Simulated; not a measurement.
# Pt4Ge4Zr4, PBE: a self-consistent calculation at fixed positions

Program: an electronic-structure code (development build), plane waves with its own PAW datasets. The cell is a known structure type with other elements put in, then strained and with its atoms displaced. It was generated, and needn't be a real material.

## Input

Lengths are in Å, energies in eV and positions fractional. Keys for the starting density, mixing and convergence are left out.

```yaml
crystal:
  lattice:
    - [6.963976, -0.065544, 0.056369]
    - [-0.04031, 4.102802, -0.074263]
    - [0.058484, -0.125282, 6.870491]
  atoms:
    - { symbol: Pt, position: [0.222838, 0.248, 0.101157] }
    - { symbol: Pt, position: [0.301498, 0.707667, 0.600698] }
    - { symbol: Pt, position: [0.687919, 0.25695, 0.395094] }
    - { symbol: Pt, position: [0.819157, 0.740141, 0.898332] }
    - { symbol: Ge, position: [0.311277, 0.230396, 0.42385] }
    - { symbol: Ge, position: [0.166979, 0.730339, 0.930652] }
    - { symbol: Ge, position: [0.83101, 0.267676, 0.080282] }
    - { symbol: Ge, position: [0.660582, 0.760012, 0.591948] }
    - { symbol: Zr, position: [0.984273, 0.23533, 0.70722] }
    - { symbol: Zr, position: [0.502014, 0.742951, 0.165257] }
    - { symbol: Zr, position: [0.509885, 0.206058, 0.811434] }
    - { symbol: Zr, position: [0.019503, 0.737432, 0.287306] }
kpoints:
  mp_grid: { grid: [3, 5, 3], shift: [0.5, 0.0, 0.0] }
magnetization:
  spin_polarized: false
scf:
  occupations: { method: fermi_dirac }
  lower_state_search: "off"
hamiltonian:
  pseudopotentials: { kind: paw }
  xc: pbe
basis:
  ecutwfc: 420
```

## Result

- Free energy: -84014.8550 eV per cell, -7001.2379 eV per atom (its zero depends on the PAW datasets)
- Energy extrapolated to zero smearing: -84014.7225 eV per cell
- Valence electrons: 176
- k-points at the start of the run: 23
- Spin: not polarised

Electrons near each atom are the smooth valence density's integral over a sphere (radii in Å: Pt 1.40, Ge 1.40, Zr 1.40). The spheres may overlap, only waves up to 11 Å⁻¹ are summed, and the values aren't ionic charges.

| Atom | Electrons |
|---|---|
| Pt 1 | 17.54 |
| Pt 2 | 17.44 |
| Pt 3 | 17.34 |
| Pt 4 | 17.58 |
| Ge 5 | 13.71 |
| Ge 6 | 13.78 |
| Ge 7 | 13.70 |
| Ge 8 | 13.59 |
| Zr 9 | 10.14 |
| Zr 10 | 10.11 |
| Zr 11 | 10.21 |
| Zr 12 | 10.17 |

Long-wave Fourier components of the smooth valence density, as the integral over the cell of the density times exp(-iG·r), in electrons:

| h k l | d, Å | Re | Im |
|---|---|---|---|
| 1 0 0 | 6.962 | -0.88 | -2.08 |
| 0 0 1 | 6.866 | 4.85 | 0.59 |
| 1 0 1 | 4.929 | 19.1 | 1.45 |
| 1 0 -1 | 4.850 | 26.1 | 0.39 |
| 0 1 0 | 4.100 | -3.46 | -0.17 |
| 0 1 -1 | 3.578 | 22.9 | 1.26 |
| 1 -1 0 | 3.562 | -3.63 | -0.72 |
| 1 1 0 | 3.504 | -1.76 | 3.65 |
| 2 0 0 | 3.481 | -33.5 | 0.36 |
| 0 1 1 | 3.466 | -24.4 | 2.95 |
| 0 0 2 | 3.433 | 16.0 | -3.33 |
| 1 -1 1 | 3.215 | -3.68 | -4.40 |
| 1 1 -1 | 3.151 | -4.14 | 1.49 |
| 2 0 1 | 3.125 | -0.04 | 8.65 |

This state isn't known to be the ground state.
